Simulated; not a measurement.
# PtK2Cl6, PBE: a self-consistent calculation at fixed positions

Program: an electronic-structure code (development build), plane waves with its own PAW datasets. The cell is a known structure type with other elements put in, at an estimated volume. It was generated, and needn't be a real material.

## Input

Lengths are in Å, energies in eV and positions fractional. Keys for the starting density, mixing and convergence are left out.

```yaml
crystal:
  lattice:
    - [0.0, 4.911344, 4.911344]
    - [4.911344, 0.0, 4.911344]
    - [4.911344, 4.911344, 0.0]
  atoms:
    - { symbol: Pt, position: [0.0, 0.0, 0.0] }
    - { symbol: K, position: [0.25, 0.25, 0.25] }
    - { symbol: K, position: [0.75, 0.75, 0.75] }
    - { symbol: Cl, position: [0.76, 0.24, 0.24] }
    - { symbol: Cl, position: [0.24, 0.76, 0.24] }
    - { symbol: Cl, position: [0.24, 0.76, 0.76] }
    - { symbol: Cl, position: [0.76, 0.24, 0.76] }
    - { symbol: Cl, position: [0.24, 0.24, 0.76] }
    - { symbol: Cl, position: [0.76, 0.76, 0.24] }
kpoints:
  mp_grid: { grid: [3, 3, 3], shift: [0.0, 0.0, 0.0] }
magnetization:
  spin_polarized: false
scf:
  occupations: { method: fermi_dirac }
  lower_state_search: "off"
hamiltonian:
  pseudopotentials: { kind: paw }
  xc: pbe
total_charge: 1
basis:
  ecutwfc: 420
```

## Result

- Free energy: -22089.4014 eV per cell, -2454.3779 eV per atom (its zero depends on the PAW datasets)
- Energy extrapolated to zero smearing: -22089.2714 eV per cell
- Valence electrons: 77
- k-points at the start of the run: 4
- Spin: not polarised

Electrons near each atom are the smooth valence density's integral over a sphere (radii in Å: Pt 1.40, K 1.40, Cl 1.28). The spheres may overlap, only waves up to 11 Å⁻¹ are summed, and the values aren't ionic charges.

| Atom | Electrons |
|---|---|
| Pt 1 | 16.97 |
| K 2 | 7.78 |
| K 3 | 7.78 |
| Cl 4 | 6.13 |
| Cl 5 | 6.13 |
| Cl 6 | 6.13 |
| Cl 7 | 6.13 |
| Cl 8 | 6.13 |
| Cl 9 | 6.13 |

Long-wave Fourier components of the smooth valence density, as its integral over the cell times exp(-iG·r), in electrons:

| h k l | d, Å | Re | Im |
|---|---|---|---|
| 0 0 1 | 5.671 | 17.4 | 0.00 |
| 0 1 0 | 5.671 | 17.4 | 0.00 |
| 1 0 0 | 5.671 | 17.4 | 0.00 |
| 1 1 1 | 5.671 | 17.4 | 0.00 |
| 0 1 1 | 4.911 | 11.4 | 0.00 |
| 1 0 1 | 4.911 | 11.4 | 0.00 |
| 1 1 0 | 4.911 | 11.4 | 0.00 |
| 0 1 -1 | 3.473 | 15.0 | 0.00 |
| 1 0 -1 | 3.473 | 15.0 | 0.00 |
| 1 1 2 | 3.473 | 15.0 | 0.00 |
| 1 2 1 | 3.473 | 15.0 | 0.00 |
| 1 -1 0 | 3.473 | 15.0 | 0.00 |
| 2 1 1 | 3.473 | 15.0 | 0.00 |
| 0 1 2 | 2.962 | 10.1 | 0.00 |

This state isn't known to be the ground state.
